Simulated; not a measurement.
# DyRu3B2, r2SCAN: a self-consistent calculation at fixed positions

Program: an electronic-structure code (development build), plane waves with its own PAW datasets. The cell is strained, with displaced atoms. It was generated, and needn't be a real material.

## Input

Lengths are in Å, energies in eV and positions fractional. Keys for the starting density, mixing and convergence are left out.

```yaml
crystal:
  lattice:
    - [5.556542, -0.005049, 0.004552]
    - [-2.782643, 4.821755, 0.002034]
    - [0.002499, 0.002732, 3.061521]
  atoms:
    - { symbol: Dy, position: [0.011419, 0.017664, 0.992326] }
    - { symbol: Ru, position: [0.511659, 0.986181, 0.514451] }
    - { symbol: Ru, position: [0.503512, 0.510046, 0.495762] }
    - { symbol: Ru, position: [0.015819, 0.506549, 0.549582] }
    - { symbol: B, position: [0.300816, 0.640614, 0.012074] }
    - { symbol: B, position: [0.651018, 0.382316, 0.023738] }
kpoints:
  mp_grid: { grid: [4, 4, 6], shift: [0.0, 0.0, 0.5] }
magnetization:
  spin_polarized: false
scf:
  occupations: { method: cold, width: 0.2746 }
hamiltonian:
  pseudopotentials: { kind: paw }
  xc: r2scan
basis:
  ecutwfc: 500
```

## Result

- Free energy: -28600.5396 eV per cell, -4766.7566 eV per atom (its zero depends on the PAW datasets)
- Energy extrapolated to zero smearing: -28600.5067 eV per cell
- Valence electrons: 74
- k-points at the start of the run: 48
- Spin: not polarised

Electrons near each atom are the smooth valence density's integral over a sphere (radii in Å: Dy 1.40, Ru 1.40, B 1.15). The spheres may overlap, only waves up to 11 Å⁻¹ are summed, and the values aren't ionic charges.

| Atom | Electrons |
|---|---|
| Dy 1 | 17.88 |
| Ru 2 | 15.24 |
| Ru 3 | 15.68 |
| Ru 4 | 15.54 |
| B 5 | 3.26 |
| B 6 | 3.07 |

Long-wave Fourier components of the smooth valence density, as the integral over the cell of the density times exp(-iG·r), in electrons:

| h k l | d, Å | Re | Im |
|---|---|---|---|
| 0 1 0 | 4.819 | 0.07 | 0.91 |
| 1 -1 0 | 4.818 | 1.94 | 3.69 |
| 1 0 0 | 4.810 | 1.17 | -1.54 |
| 0 0 1 | 3.062 | -13.4 | 3.96 |
| 1 -2 0 | 2.784 | 5.03 | 3.60 |
| 1 1 0 | 2.779 | 4.88 | -1.58 |
| 2 -1 0 | 2.778 | 4.81 | -0.21 |
| 0 1 1 | 2.586 | 17.5 | -3.55 |
| 1 0 1 | 2.586 | 19.2 | 1.74 |
| 1 -1 1 | 2.584 | 17.8 | -4.75 |
| 1 -1 -1 | 2.583 | 18.6 | 1.11 |
| 0 1 -1 | 2.582 | 17.7 | -1.83 |
| 1 0 -1 | 2.580 | 18.6 | -3.66 |
| 0 2 0 | 2.410 | 32.6 | -2.54 |

This state isn't known to be the ground state. Spin polarisation was switched off, and a magnetic state may lie much lower.
